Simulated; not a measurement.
# Cd2Cu2F8, a composed functional: a self-consistent calculation at fixed positions

Program: an electronic-structure code (development build), plane waves with its own PAW datasets. The cell is strained, with displaced atoms. It was generated, and needn't be a real material.

## Input

Lengths are in Å, energies in eV and positions fractional. Keys for the starting density, mixing and convergence are left out.

```yaml
crystal:
  lattice:
    - [-0.000433, 5.336207, -0.000908]
    - [5.335755, -0.000433, -0.001249]
    - [2.668871, 2.668766, -5.169458]
  atoms:
    - { symbol: Cd, position: [0.223082, 0.205194, 0.51302] }
    - { symbol: Cd, position: [0.74031, 0.732267, 0.509483] }
    - { symbol: Cu, position: [0.482098, 0.985285, 0.012412] }
    - { symbol: Cu, position: [0.02617, 0.482041, 0.012002] }
    - { symbol: F, position: [0.814569, 0.300188, 0.749641] }
    - { symbol: F, position: [0.283943, 0.417654, 0.747918] }
    - { symbol: F, position: [0.460659, 0.953498, 0.750385] }
    - { symbol: F, position: [0.958726, 0.81505, 0.728976] }
    - { symbol: F, position: [0.661514, 0.581925, 0.249569] }
    - { symbol: F, position: [0.187459, 0.711833, 0.244379] }
    - { symbol: F, position: [0.060593, 0.18117, 0.274023] }
    - { symbol: F, position: [0.569007, 0.058646, 0.26174] }
kpoints:
  mp_grid: { grid: [4, 4, 4], shift: [0.0, 0.0, 0.0] }
magnetization:
  spin_polarized: false
scf:
  occupations: { method: fermi_dirac }
  lower_state_search: "off"
hamiltonian:
  pseudopotentials: { kind: paw }
  xc: { exchange: r2scan, correlation: pbesol }
basis:
  ecutwfc: 500
```

## Result

- Free energy: -36317.2056 eV per cell, -3026.4338 eV per atom (its zero depends on the PAW datasets)
- Energy extrapolated to zero smearing: -36317.0804 eV per cell
- Valence electrons: 134
- k-points at the start of the run: 36
- Spin: not polarised

Electrons near each atom are the smooth valence density's integral over a sphere (radii in Å: Cd 1.40, Cu 1.40, F 0.96). The spheres may overlap, only waves up to 11 Å⁻¹ are summed, and the values aren't ionic charges.

| Atom | Electrons |
|---|---|
| Cd 1 | 18.69 |
| Cd 2 | 18.50 |
| Cu 3 | 19.26 |
| Cu 4 | 18.68 |
| F 5 | 6.74 |
| F 6 | 6.75 |
| F 7 | 6.77 |
| F 8 | 6.77 |
| F 9 | 6.72 |
| F 10 | 6.80 |
| F 11 | 6.80 |
| F 12 | 6.74 |

Long-wave Fourier components of the smooth valence density, as its integral over the cell times exp(-iG·r), in electrons:

| h k l | d, Å | Re | Im |
|---|---|---|---|
| 0 0 1 | 5.168 | -2.35 | -0.15 |
| 1 0 1 | 4.742 | -2.85 | -2.73 |
| 0 1 1 | 4.742 | -0.67 | -0.52 |
| 1 0 0 | 4.741 | 2.04 | -4.81 |
| 0 1 0 | 4.740 | 5.44 | -0.08 |
| 1 -1 0 | 3.773 | -7.04 | 2.79 |
| 1 1 1 | 3.773 | -10.3 | 4.21 |
| 1 1 2 | 3.048 | -52.1 | -3.87 |
| 1 -1 -1 | 3.048 | -56.7 | 3.52 |
| 1 -1 1 | 3.047 | -55.7 | 8.04 |
| 1 1 0 | 3.046 | -54.6 | -10.0 |
| 0 1 2 | 2.895 | 2.89 | 1.03 |
| 1 0 2 | 2.895 | 0.46 | -4.25 |
| 1 0 -1 | 2.894 | -2.61 | -6.10 |

This state isn't known to be the ground state.
